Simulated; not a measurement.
# Ti2Te2, PBE: a self-consistent calculation at fixed positions

Program: an electronic-structure code (development build), plane waves with its own PAW datasets. The cell is a known structure type with other elements put in, at an estimated volume. It was generated, and needn't be a real material.

## Input

Lengths are in Å, energies in eV and positions fractional. Keys for the starting density, mixing and convergence are left out.

```yaml
crystal:
  lattice:
    - [5.99380307, 2.99690154, 2.99690154]
    - [2.99690154, 5.99380307, 2.99690154]
    - [2.99690154, 2.99690154, 5.99380307]
  atoms:
    - { symbol: Ti, position: [0.0, 0.0, 0.0], spin: 2.0 }
    - { symbol: Ti, position: [0.5, 0.5, 0.5], spin: -2.0 }
    - { symbol: Te, position: [0.25, 0.25, 0.25] }
    - { symbol: Te, position: [0.75, 0.75, 0.75] }
kpoints:
  mp_grid: { grid: [5, 5, 5], shift: [0.5, 0.5, 0.5] }
magnetization:
  spin_polarized: true
scf:
  occupations: { method: fermi_dirac }
hamiltonian:
  pseudopotentials: { kind: paw }
  xc: pbe
basis:
  ecutwfc: 420
```

## Result

- Free energy: -18960.5322 eV per cell, -4740.1331 eV per atom (its zero depends on the PAW datasets)
- Energy extrapolated to zero smearing: -18960.4185 eV per cell
- Valence electrons: 56
- k-points at the start of the run: 19
- Spin: collinear
- Total spin moment of the cell: about 0.0 μB

Electrons near each atom are the smooth valence density's integral over a sphere (radii in Å: Ti 1.40, Te 1.40). The spheres may overlap, only waves up to 11 Å⁻¹ are summed, and the values aren't ionic charges. The spin moments are the program's own, from other spheres that don't overlap.

| Atom | Electrons | Spin moment, μB |
|---|---|---|
| Ti 1 | 10.56 | 1.51 |
| Ti 2 | 10.56 | -1.51 |
| Te 3 | 14.18 | 0.00 |
| Te 4 | 14.18 | 0.00 |

Long-wave Fourier components of the smooth valence density, as its integral over the cell times exp(-iG·r), in electrons:

| h k l | d, Å | Re | Im |
|---|---|---|---|
| 2 2 2 | 3.461 | -4.98 | 0.00 |
| 0 1 1 | 3.461 | -4.99 | 0.00 |
| 1 0 1 | 3.461 | -4.99 | 0.00 |
| 1 1 0 | 3.461 | -4.99 | 0.00 |
| 1 2 1 | 2.997 | 33.2 | 0.00 |
| 1 1 2 | 2.997 | 33.2 | 0.00 |
| 2 1 1 | 2.997 | 33.2 | 0.00 |
| 2 3 3 | 2.119 | 23.5 | 0.00 |
| 3 2 3 | 2.119 | 23.5 | 0.00 |
| 3 3 2 | 2.119 | 23.5 | 0.00 |
| 0 1 -1 | 2.119 | 23.4 | 0.00 |
| 1 -1 0 | 2.119 | 23.4 | 0.00 |
| 1 0 -1 | 2.119 | 23.4 | 0.00 |
| 3 3 4 | 1.807 | -1.73 | 0.00 |

This state isn't known to be the ground state.
